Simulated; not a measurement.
# Cu2F4, r2SCAN: a self-consistent calculation at fixed positions

Program: an electronic-structure code (development build), plane waves with its own PAW datasets. The cell matches entry 9009094 of the Crystallography Open Database, at 0.963 times its volume per atom.

## Input

Lengths are in Å, energies in eV and positions fractional. Keys for the starting density, mixing and convergence are left out.

```yaml
crystal:
  lattice:
    - [4.53280463, 0.0, 0.0]
    - [0.0, 4.48342768, 0.0]
    - [-0.38081484, 0.0, 3.25643993]
  atoms:
    - { symbol: Cu, position: [0.0, 0.0, 0.0] }
    - { symbol: Cu, position: [0.5, 0.5, 0.5] }
    - { symbol: F, position: [0.3, 0.3, 0.044] }
    - { symbol: F, position: [0.2, 0.8, 0.456] }
    - { symbol: F, position: [0.7, 0.7, 0.956] }
    - { symbol: F, position: [0.8, 0.2, 0.544] }
kpoints:
  mp_grid: { grid: [4, 4, 6], shift: [0.5, 0.0, 0.5] }
magnetization:
  spin_polarized: true
scf:
  occupations: { method: fermi_dirac }
hamiltonian:
  pseudopotentials: { kind: paw }
  xc: r2scan
basis:
  ecutwfc: 500
```

## Result

- Free energy: -16500.8438 eV per cell, -2750.1406 eV per atom (its zero depends on the PAW datasets)
- Energy extrapolated to zero smearing: -16500.8432 eV per cell
- Valence electrons: 66
- k-points at the start of the run: 48 (the crystal's symmetry wasn't imposed)
- Spin: collinear
- Total spin moment of the cell: about 0.0 μB

Electrons near each atom are the smooth valence density's integral over a sphere (radii in Å: Cu 1.40, F 0.96). The spheres may overlap, only waves up to 11 Å⁻¹ are summed, and the values aren't ionic charges. The spin moments are the program's own, from other spheres that don't overlap.

| Atom | Electrons | Spin moment, μB |
|---|---|---|
| Cu 1 | 19.02 | -0.74 |
| Cu 2 | 19.02 | 0.74 |
| F 3 | 6.77 | 0.00 |
| F 4 | 6.77 | 0.00 |
| F 5 | 6.77 | 0.00 |
| F 6 | 6.77 | 0.00 |

Long-wave Fourier components of the smooth valence density, as its integral over the cell times exp(-iG·r), in electrons:

| h k l | d, Å | Re | Im |
|---|---|---|---|
| 1 1 0 | 3.177 | 31.5 | 0.00 |
| 1 -1 0 | 3.177 | 31.5 | 0.00 |
| 1 0 -1 | 2.797 | 27.1 | 0.00 |
| 0 1 1 | 2.635 | 21.1 | 0.00 |
| 0 1 -1 | 2.635 | 21.1 | 0.00 |
| 1 0 1 | 2.504 | 15.5 | 0.00 |
| 1 1 -1 | 2.373 | -17.8 | 0.00 |
| 1 -1 -1 | 2.373 | 17.8 | 0.00 |
| 2 0 0 | 2.251 | 10.3 | 0.00 |
| 0 2 0 | 2.242 | 10.3 | 0.00 |
| 1 1 1 | 2.186 | -13.9 | 0.00 |
| 1 -1 1 | 2.186 | 13.9 | 0.00 |
| 2 1 0 | 2.012 | 9.09 | 0.00 |
| 2 -1 0 | 2.012 | -9.09 | 0.00 |

This state isn't known to be the ground state.
